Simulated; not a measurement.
# MgAl2Se4, r2SCAN: a self-consistent calculation at fixed positions

Program: an electronic-structure code (development build), plane waves with its own PAW datasets. The cell is a known structure type with other elements put in, then strained and with its atoms displaced. It was generated, and needn't be a real material.

## Input

Lengths are in Å, energies in eV and positions fractional. Keys for the starting density, mixing and convergence are left out.

```yaml
crystal:
  lattice:
    - [0.078951, 5.41347, 0.168654]
    - [5.383221, 0.078951, 0.055847]
    - [2.675776, 2.579181, -5.217084]
  atoms:
    - { symbol: Mg, position: [0.99641, 0.011148, 0.992547] }
    - { symbol: Al, position: [0.73599, 0.255575, 0.489546] }
    - { symbol: Se, position: [0.383621, 0.391294, 0.764041] }
    - { symbol: Se, position: [0.619894, 0.117719, 0.272644] }
    - { symbol: Se, position: [0.87522, 0.88836, 0.730579] }
    - { symbol: Se, position: [0.12242, 0.630776, 0.267009] }
    - { symbol: Al, position: [0.506747, 0.486188, 0.011236] }
kpoints:
  mp_grid: { grid: [4, 4, 4], shift: [0.0, 0.5, 0.0] }
magnetization:
  spin_polarized: false
scf:
  occupations: { method: fermi_dirac }
  lower_state_search: "off"
hamiltonian:
  pseudopotentials: { kind: paw }
  xc: r2scan
basis:
  ecutwfc: 500
```

## Result

- Free energy: -24926.1716 eV per cell, -3560.8817 eV per atom (its zero depends on the PAW datasets)
- Energy extrapolated to zero smearing: -24926.1716 eV per cell
- Valence electrons: 80
- k-points at the start of the run: 32
- Spin: not polarised

Electrons near each atom are the smooth valence density's integral over a sphere (radii in Å: Mg 1.40, Al 1.40, Se 1.40). The spheres may overlap, only waves up to 11 Å⁻¹ are summed, and the values aren't ionic charges.

| Atom | Electrons |
|---|---|
| Mg 1 | 9.41 |
| Al 2 | 2.67 |
| Se 3 | 15.40 |
| Se 4 | 15.49 |
| Se 5 | 15.33 |
| Se 6 | 15.25 |
| Al 7 | 2.51 |

Long-wave Fourier components of the smooth valence density, as the integral over the cell of the density times exp(-iG·r), in electrons:

| h k l | d, Å | Re | Im |
|---|---|---|---|
| 0 0 1 | 5.321 | 4.63 | 0.27 |
| 1 0 0 | 4.944 | 6.17 | 2.07 |
| 0 1 0 | 4.840 | 7.48 | -1.14 |
| 0 1 1 | 4.765 | 4.89 | -1.30 |
| 1 0 1 | 4.702 | 4.70 | -3.38 |
| 1 1 1 | 3.868 | 7.96 | 0.08 |
| 1 -1 0 | 3.760 | 7.54 | 1.62 |
| 1 1 0 | 3.219 | 10.7 | 45.5 |
| 1 -1 -1 | 3.115 | 12.6 | -44.4 |
| 1 0 -1 | 3.054 | 5.85 | -2.07 |
| 1 1 2 | 3.045 | 1.30 | -42.7 |
| 1 -1 1 | 3.029 | 8.48 | 44.8 |
| 0 1 -1 | 2.988 | 4.08 | -1.07 |
| 0 1 2 | 2.936 | 9.74 | -3.65 |

This state isn't known to be the ground state.
